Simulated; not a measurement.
# SO2Gd2, r2SCAN: a self-consistent calculation at fixed positions

Program: an electronic-structure code (development build), plane waves with its own PAW datasets. The cell is a known structure type with other elements put in, at an estimated volume. It was generated, and needn't be a real material.

## Input

Lengths are in Å, energies in eV and positions fractional. Keys for the starting density, mixing and convergence are left out.

```yaml
crystal:
  lattice:
    - [3.833348, 0.0, 0.0]
    - [-1.916674, 3.31978, 0.0]
    - [0.0, 0.0, 6.783828]
  atoms:
    - { symbol: S, position: [0.0, 0.0, 0.0] }
    - { symbol: O, position: [0.3333, 0.6667, 0.62] }
    - { symbol: O, position: [0.6667, 0.3333, 0.38] }
    - { symbol: Gd, position: [0.3333, 0.6667, 0.29] }
    - { symbol: Gd, position: [0.6667, 0.3333, 0.71] }
kpoints:
  mp_grid: { grid: [5, 5, 3], shift: [0.0, 0.0, 0.5] }
magnetization:
  spin_polarized: false
scf:
  occupations: { method: fermi_dirac, width: 0.011 }
hamiltonian:
  pseudopotentials: { kind: paw }
  xc: r2scan
basis:
  ecutwfc: 500
```

## Result

- Free energy: -20729.6268 eV per cell, -4145.9254 eV per atom (its zero depends on the PAW datasets)
- Energy extrapolated to zero smearing: -20729.6240 eV per cell
- Valence electrons: 54
- k-points at the start of the run: 38 (the crystal's symmetry wasn't imposed)
- Spin: not polarised

Electrons near each atom are the smooth valence density's integral over a sphere (radii in Å: S 1.32, O 0.95, Gd 1.40). The spheres may overlap, only waves up to 11 Å⁻¹ are summed, and the values aren't ionic charges.

| Atom | Electrons |
|---|---|
| S 1 | 5.38 |
| O 2 | 5.75 |
| O 3 | 5.75 |
| Gd 4 | 15.86 |
| Gd 5 | 15.86 |

Long-wave Fourier components of the smooth valence density, as its integral over the cell times exp(-iG·r), in electrons:

| h k l | d, Å | Re | Im |
|---|---|---|---|
| 0 0 1 | 6.784 | -11.0 | 0.00 |
| 0 0 2 | 3.392 | -16.3 | 0.00 |
| 0 1 0 | 3.320 | -13.1 | 0.00 |
| 1 0 0 | 3.320 | -13.1 | 0.00 |
| 1 -1 0 | 3.320 | -13.1 | 0.00 |
| 0 1 1 | 2.982 | 20.7 | 0.00 |
| 0 1 -1 | 2.982 | -3.44 | 0.00 |
| 1 0 1 | 2.982 | -3.47 | 0.00 |
| 1 0 -1 | 2.982 | 20.7 | 0.00 |
| 1 -1 1 | 2.982 | 20.7 | 0.00 |
| 1 -1 -1 | 2.982 | -3.46 | 0.00 |
| 0 1 2 | 2.373 | 8.11 | 0.00 |
| 0 1 -2 | 2.373 | 8.98 | 0.00 |
| 1 0 2 | 2.373 | 8.94 | 0.00 |

This state isn't known to be the ground state.
